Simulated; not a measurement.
# SrGe2Au2, r2SCAN: a self-consistent calculation at fixed positions

Program: an electronic-structure code (development build), plane waves with its own PAW datasets. The cell matches entry 7209408 of the Crystallography Open Database, at 1.046 times its volume per atom.

## Input

Lengths are in Å, energies in eV and positions fractional. Keys for the starting density, mixing and convergence are left out.

```yaml
crystal:
  lattice:
    - [0.0, 4.577923, 0.0]
    - [4.577923, 0.0, 0.0]
    - [2.288961, 2.288961, -5.252938]
  atoms:
    - { symbol: Sr, position: [0.0, 0.0, 0.0] }
    - { symbol: Ge, position: [0.381, 0.381, 0.238] }
    - { symbol: Ge, position: [0.619, 0.619, 0.762] }
    - { symbol: Au, position: [0.75, 0.25, 0.5] }
    - { symbol: Au, position: [0.25, 0.75, 0.5] }
kpoints:
  mp_grid: { grid: [4, 4, 4], shift: [0.0, 0.0, 0.5] }
magnetization:
  spin_polarized: false
scf:
  occupations: { method: fermi_dirac, width: 0.1238 }
  lower_state_search: "off"
hamiltonian:
  pseudopotentials: { kind: paw }
  xc: r2scan
basis:
  ecutwfc: 500
```

## Result

- Free energy: -38490.4444 eV per cell, -7698.0889 eV per atom (its zero depends on the PAW datasets)
- Energy extrapolated to zero smearing: -38490.3899 eV per cell
- Valence electrons: 76
- k-points at the start of the run: 11
- Spin: not polarised

Electrons near each atom are the smooth valence density's integral over a sphere (radii in Å: Sr 1.40, Ge 1.40, Au 1.40). The spheres may overlap, only waves up to 11 Å⁻¹ are summed, and the values aren't ionic charges.

| Atom | Electrons |
|---|---|
| Sr 1 | 7.98 |
| Ge 2 | 13.02 |
| Ge 3 | 13.02 |
| Au 4 | 17.93 |
| Au 5 | 17.93 |

Long-wave Fourier components of the smooth valence density, as its integral over the cell times exp(-iG·r), in electrons:

| h k l | d, Å | Re | Im |
|---|---|---|---|
| 0 0 1 | 5.253 | -23.0 | 0.00 |
| 0 1 1 | 4.197 | -10.3 | 0.00 |
| 1 0 1 | 4.197 | -10.3 | 0.00 |
| 0 1 0 | 4.197 | -10.3 | 0.00 |
| 1 0 0 | 4.197 | -10.3 | 0.00 |
| 1 1 1 | 3.237 | 0.10 | 0.00 |
| 1 -1 0 | 3.237 | 0.10 | 0.00 |
| 0 1 2 | 2.781 | 15.6 | 0.00 |
| 1 0 2 | 2.781 | 15.6 | 0.00 |
| 0 1 -1 | 2.781 | 15.6 | 0.00 |
| 1 0 -1 | 2.781 | 15.6 | 0.00 |
| 1 1 0 | 2.756 | 27.2 | 0.00 |
| 1 1 2 | 2.756 | 27.2 | 0.00 |
| 1 -1 1 | 2.756 | 27.2 | 0.00 |

This state isn't known to be the ground state.
